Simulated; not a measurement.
# As4Tb2Ni4, PBE: a self-consistent calculation at fixed positions

Program: an electronic-structure code (development build), plane waves with its own PAW datasets. The cell is a known structure type with other elements put in, then strained and with its atoms displaced. It was generated, and needn't be a real material.

## Input

Lengths are in Å, energies in eV and positions fractional. Keys for the starting density, mixing and convergence are left out.

```yaml
crystal:
  lattice:
    - [4.011287, 0.00164, -0.004258]
    - [0.00164, 4.006134, 0.003143]
    - [-0.010373, 0.007657, 9.777336]
  atoms:
    - { symbol: As, position: [0.746765, 0.248576, 0.49176] }
    - { symbol: As, position: [0.223259, 0.737719, 0.498411] }
    - { symbol: As, position: [0.250437, 0.261255, 0.865485] }
    - { symbol: As, position: [0.751009, 0.739015, 0.13056] }
    - { symbol: Tb, position: [0.235252, 0.24093, 0.241344] }
    - { symbol: Tb, position: [0.747794, 0.761823, 0.759267] }
    - { symbol: Ni, position: [0.746796, 0.250307, 0.006422] }
    - { symbol: Ni, position: [0.271172, 0.738902, 0.997117] }
    - { symbol: Ni, position: [0.24636, 0.250475, 0.620735] }
    - { symbol: Ni, position: [0.736469, 0.753695, 0.371511] }
kpoints:
  mp_grid: { grid: [5, 5, 2], shift: [0.0, 0.5, 0.5] }
magnetization:
  spin_polarized: false
scf:
  occupations: { method: fermi_dirac }
  lower_state_search: "off"
hamiltonian:
  pseudopotentials: { kind: paw }
  xc: pbe
basis:
  ecutwfc: 420
```

## Result

- Free energy: -62668.4573 eV per cell, -6266.8457 eV per atom (its zero depends on the PAW datasets)
- Energy extrapolated to zero smearing: -62667.5979 eV per cell
- Valence electrons: 170
- k-points at the start of the run: 25
- Spin: not polarised

Electrons near each atom are the smooth valence density's integral over a sphere (radii in Å: As 1.40, Tb 1.40, Ni 1.38). The spheres may overlap, only waves up to 11 Å⁻¹ are summed, and the values aren't ionic charges.

| Atom | Electrons |
|---|---|
| As 1 | 14.38 |
| As 2 | 14.40 |
| As 3 | 14.41 |
| As 4 | 14.48 |
| Tb 5 | 16.95 |
| Tb 6 | 16.93 |
| Ni 7 | 17.89 |
| Ni 8 | 17.90 |
| Ni 9 | 18.12 |
| Ni 10 | 18.17 |

Long-wave Fourier components of the smooth valence density, as its integral over the cell times exp(-iG·r), in electrons:

| h k l | d, Å | Re | Im |
|---|---|---|---|
| 0 0 1 | 9.777 | 2.86 | -1.64 |
| 0 0 2 | 4.889 | 24.5 | 0.91 |
| 1 0 0 | 4.011 | -0.41 | 0.30 |
| 0 1 0 | 4.006 | -1.39 | -0.10 |
| 1 0 -1 | 3.714 | -15.6 | 1.18 |
| 0 1 1 | 3.709 | 8.22 | 0.68 |
| 1 0 1 | 3.708 | 9.15 | 0.39 |
| 0 1 -1 | 3.705 | -11.2 | 0.86 |
| 0 0 3 | 3.259 | 5.86 | -2.05 |
| 1 0 -2 | 3.104 | 7.64 | 1.06 |
| 0 1 2 | 3.101 | -13.9 | -0.45 |
| 1 0 2 | 3.098 | -10.6 | -2.48 |
| 0 1 -2 | 3.096 | 7.65 | -1.14 |
| 1 1 0 | 2.836 | -22.3 | 0.08 |

This state isn't known to be the ground state.
